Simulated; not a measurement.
# Nd4Zn19Bi, a composed functional: a self-consistent calculation at fixed positions

Program: an electronic-structure code (development build), plane waves with its own PAW datasets. The cell is a crystal's, with a point defect. It was generated, and needn't be a real material.

## Input

Lengths are in Å, energies in eV and positions fractional. Keys for the starting density, mixing and convergence are left out.

```yaml
crystal:
  lattice:
    - [8.383099, 4.616566, 0.105532]
    - [-2.805053, 4.635077, 0.032858]
    - [2.846084, 4.718345, 8.757525]
  atoms:
    - { symbol: Nd, position: [0.018235, 0.010657, 0.983102] }
    - { symbol: Nd, position: [0.489862, 0.460073, 0.009702] }
    - { symbol: Nd, position: [0.250054, 0.241979, 0.503717] }
    - { symbol: Nd, position: [0.778328, 0.784073, 0.508229] }
    - { symbol: Zn, position: [0.105113, 0.642002, 0.262584] }
    - { symbol: Zn, position: [0.653338, 0.135673, 0.237326] }
    - { symbol: Zn, position: [0.373773, 0.82174, 0.781797] }
    - { symbol: Zn, position: [0.869853, 0.395789, 0.754195] }
    - { symbol: Zn, position: [0.137021, 0.124177, 0.229495] }
    - { symbol: Bi, position: [0.628122, 0.656045, 0.227715] }
    - { symbol: Zn, position: [0.383168, 0.320825, 0.77445] }
    - { symbol: Zn, position: [0.862585, 0.8715, 0.733165] }
    - { symbol: Zn, position: [0.361174, 0.848997, 0.261826] }
    - { symbol: Zn, position: [0.128349, 0.60263, 0.718549] }
    - { symbol: Zn, position: [0.88634, 0.384155, 0.249575] }
    - { symbol: Zn, position: [0.621492, 0.175618, 0.718185] }
    - { symbol: Zn, position: [0.173635, 0.486143, 0.983348] }
    - { symbol: Zn, position: [0.686963, 0.031603, 0.976111] }
    - { symbol: Zn, position: [0.38685, 0.737519, 0.504511] }
    - { symbol: Zn, position: [0.897354, 0.219817, 0.506079] }
    - { symbol: Zn, position: [0.320747, 0.991714, 0.00817] }
    - { symbol: Zn, position: [0.109026, 0.757791, 0.485244] }
    - { symbol: Zn, position: [0.812447, 0.501264, 0.006356] }
    - { symbol: Zn, position: [0.581867, 0.234481, 0.533663] }
kpoints:
  mp_grid: { grid: [2, 4, 2], shift: [0.5, 0.5, 0.5] }
magnetization:
  spin_polarized: false
scf:
  occupations: { method: fermi_dirac }
  lower_state_search: "off"
hamiltonian:
  pseudopotentials: { kind: paw }
  xc:
    exchange: { pbe: { weight: 1.0, kappa: 0.968, mu: 0.1948 } }
    correlation: pbesol
basis:
  ecutwfc: 420
```

## Result

- Free energy: -104630.6509 eV per cell, -4359.6105 eV per atom (its zero depends on the PAW datasets)
- Energy extrapolated to zero smearing: -104629.3547 eV per cell
- Valence electrons: 299
- k-points at the start of the run: 8
- Spin: not polarised

Electrons near each atom are the smooth valence density's integral over a sphere (radii in Å: Nd 1.40, Zn 1.40, Bi 1.40). The spheres may overlap, only waves up to 11 Å⁻¹ are summed, and the values aren't ionic charges.

| Atom | Electrons |
|---|---|
| Nd 1 | 11.51 |
| Nd 2 | 11.51 |
| Nd 3 | 11.52 |
| Nd 4 | 11.61 |
| Zn 5 | 11.38 |
| Zn 6 | 11.36 |
| Zn 7 | 11.39 |
| Zn 8 | 11.39 |
| Zn 9 | 11.33 |
| Bi 10 | 13.14 |
| Zn 11 | 11.51 |
| Zn 12 | 11.32 |
| Zn 13 | 11.42 |
| Zn 14 | 11.37 |
| Zn 15 | 11.26 |
| Zn 16 | 11.70 |
| Zn 17 | 11.41 |
| Zn 18 | 11.37 |
| Zn 19 | 11.36 |
| Zn 20 | 11.49 |
| Zn 21 | 11.48 |
| Zn 22 | 11.49 |
| Zn 23 | 11.45 |
| Zn 24 | 11.52 |

Long-wave Fourier components of the smooth valence density, as the integral over the cell of the density times exp(-iG·r), in electrons:

| h k l | d, Å | Re | Im |
|---|---|---|---|
| 0 0 1 | 8.686 | 1.19 | 2.67 |
| 1 0 1 | 8.456 | -7.49 | -4.17 |
| 1 0 0 | 8.298 | 2.02 | -0.82 |
| 0 1 1 | 5.187 | 4.54 | -9.03 |
| 0 1 0 | 5.149 | 0.42 | -3.40 |
| 1 0 2 | 5.003 | 13.5 | -3.15 |
| 1 0 -1 | 4.905 | -3.03 | 4.08 |
| 1 -1 0 | 4.795 | -40.3 | -4.85 |
| 2 0 1 | 4.780 | -37.4 | -1.38 |
| 1 1 1 | 4.630 | -47.7 | -13.1 |
| 0 0 2 | 4.343 | -1.33 | -7.46 |
| 2 0 2 | 4.228 | -24.1 | 3.16 |
| 1 -1 1 | 4.198 | 10.5 | -3.45 |
| 1 -1 -1 | 4.198 | 7.67 | -2.65 |

This state isn't known to be the ground state. Spin polarisation was switched off, and a magnetic state may lie much lower.
